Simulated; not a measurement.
# HoGa2Ru3, PBE: a self-consistent calculation at fixed positions

Program: an electronic-structure code (development build), plane waves with its own PAW datasets. The cell is a known structure type with other elements put in, then strained and with its atoms displaced. It was generated, and needn't be a real material.

## Input

Lengths are in Å, energies in eV and positions fractional. Keys for the starting density, mixing and convergence are left out.

```yaml
crystal:
  lattice:
    - [2.980426, 5.214793, -0.012499]
    - [-2.984824, 5.217332, 0.006216]
    - [-0.01033, -0.002002, 3.280992]
  atoms:
    - { symbol: Ho, position: [0.982348, 0.019582, 0.001367] }
    - { symbol: Ga, position: [0.318168, 0.326223, 0.018908] }
    - { symbol: Ga, position: [0.667807, 0.660911, 0.992582] }
    - { symbol: Ru, position: [0.49698, 0.496425, 0.497567] }
    - { symbol: Ru, position: [0.492366, 0.007551, 0.515973] }
    - { symbol: Ru, position: [0.991941, 0.493443, 0.532393] }
kpoints:
  mp_grid: { grid: [4, 4, 6], shift: [0.5, 0.0, 0.5] }
magnetization:
  spin_polarized: false
scf:
  occupations: { method: fermi_dirac }
  lower_state_search: "off"
hamiltonian:
  pseudopotentials: { kind: paw }
  xc: pbe
basis:
  ecutwfc: 420
```

## Result

- Free energy: -36518.6769 eV per cell, -6086.4462 eV per atom (its zero depends on the PAW datasets)
- Energy extrapolated to zero smearing: -36518.2490 eV per cell
- Valence electrons: 95
- k-points at the start of the run: 48
- Spin: not polarised

Electrons near each atom are the smooth valence density's integral over a sphere (radii in Å: Ho 1.40, Ga 1.40, Ru 1.40). The spheres may overlap, only waves up to 11 Å⁻¹ are summed, and the values aren't ionic charges.

| Atom | Electrons |
|---|---|
| Ho 1 | 18.81 |
| Ga 2 | 13.06 |
| Ga 3 | 13.00 |
| Ru 4 | 15.24 |
| Ru 5 | 15.31 |
| Ru 6 | 15.38 |

Long-wave Fourier components of the smooth valence density, as its integral over the cell times exp(-iG·r), in electrons:

| h k l | d, Å | Re | Im |
|---|---|---|---|
| 1 1 0 | 5.216 | -8.07 | -1.95 |
| 0 1 0 | 5.180 | -7.11 | -4.12 |
| 1 0 0 | 5.176 | -6.15 | 1.29 |
| 0 0 1 | 3.281 | 2.31 | 2.21 |
| 1 2 0 | 3.005 | 21.6 | 1.57 |
| 2 1 0 | 3.003 | 21.7 | 2.17 |
| 1 -1 0 | 2.983 | 21.5 | 2.13 |
| 1 0 -1 | 2.779 | 15.3 | 0.08 |
| 1 1 -1 | 2.779 | 10.8 | 1.97 |
| 0 1 1 | 2.778 | 11.8 | -1.51 |
| 1 1 1 | 2.776 | 13.4 | -3.08 |
| 0 1 -1 | 2.766 | 14.1 | -0.24 |
| 1 0 1 | 2.764 | 12.6 | 2.44 |
| 2 2 0 | 2.608 | 30.5 | 0.79 |

This state isn't known to be the ground state.
